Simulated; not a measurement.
# Be2Se3, a composed functional: a self-consistent calculation at fixed positions

Program: an electronic-structure code (development build), plane waves with its own PAW datasets. The cell is a known structure type with other elements put in, then strained and with its atoms displaced. It was generated, and needn't be a real material.

## Input

Lengths are in Å, energies in eV and positions fractional. Keys for the starting density, mixing and convergence are left out.

```yaml
crystal:
  lattice:
    - [1.80005, 3.056375, -0.018874]
    - [-1.83963, 3.079227, -0.053792]
    - [-1.743755, 0.93468, 8.564801]
  atoms:
    - { symbol: Be, position: [0.658228, 0.576357, 0.181034] }
    - { symbol: Se, position: [0.823486, 0.345071, 0.448964] }
    - { symbol: Se, position: [0.500154, 0.016474, 0.544506] }
    - { symbol: Be, position: [0.133133, 0.557898, 0.711222] }
    - { symbol: Se, position: [0.001542, 0.039606, 0.980965] }
kpoints:
  mp_grid: { grid: [6, 6, 2], shift: [0.0, 0.5, 0.5] }
magnetization:
  spin_polarized: false
scf:
  occupations: { method: fermi_dirac }
  lower_state_search: "off"
hamiltonian:
  pseudopotentials: { kind: paw }
  xc:
    exchange: { pbe: { weight: 1.0, kappa: 1.191, mu: 0.1639 } }
    correlation: lyp
basis:
  ecutwfc: 420
```

## Result

- Free energy: -16502.2362 eV per cell, -3300.4472 eV per atom (its zero depends on the PAW datasets)
- Energy extrapolated to zero smearing: -16502.2067 eV per cell
- Valence electrons: 52
- k-points at the start of the run: 36
- Spin: not polarised

Electrons near each atom are the smooth valence density's integral over a sphere (radii in Å: Be 1.31, Se 1.40). The spheres may overlap, only waves up to 11 Å⁻¹ are summed, and the values aren't ionic charges.

| Atom | Electrons |
|---|---|
| Be 1 | 1.37 |
| Se 2 | 15.78 |
| Se 3 | 15.82 |
| Be 4 | 1.46 |
| Se 5 | 14.83 |

Long-wave Fourier components of the smooth valence density, as its integral over the cell times exp(-iG·r), in electrons:

| h k l | d, Å | Re | Im |
|---|---|---|---|
| 0 0 1 | 8.591 | -13.4 | 1.33 |
| 0 0 2 | 4.296 | 32.7 | 2.71 |
| 0 1 1 | 3.113 | 3.72 | 13.4 |
| 1 0 0 | 3.092 | 5.05 | 9.85 |
| 0 1 0 | 3.077 | 14.6 | -12.6 |
| 1 1 0 | 3.054 | 5.03 | -11.3 |
| 1 0 -1 | 3.023 | 12.7 | -6.42 |
| 1 1 1 | 2.968 | 11.9 | 1.11 |
| 0 0 3 | 2.864 | -3.02 | 2.79 |
| 1 0 1 | 2.808 | 19.2 | -11.4 |
| 0 1 2 | 2.797 | 19.6 | -16.6 |
| 1 1 -1 | 2.795 | 18.6 | 8.14 |
| 0 1 -1 | 2.720 | 7.53 | 0.76 |
| 1 0 -2 | 2.659 | 10.1 | -3.25 |

This state isn't known to be the ground state.
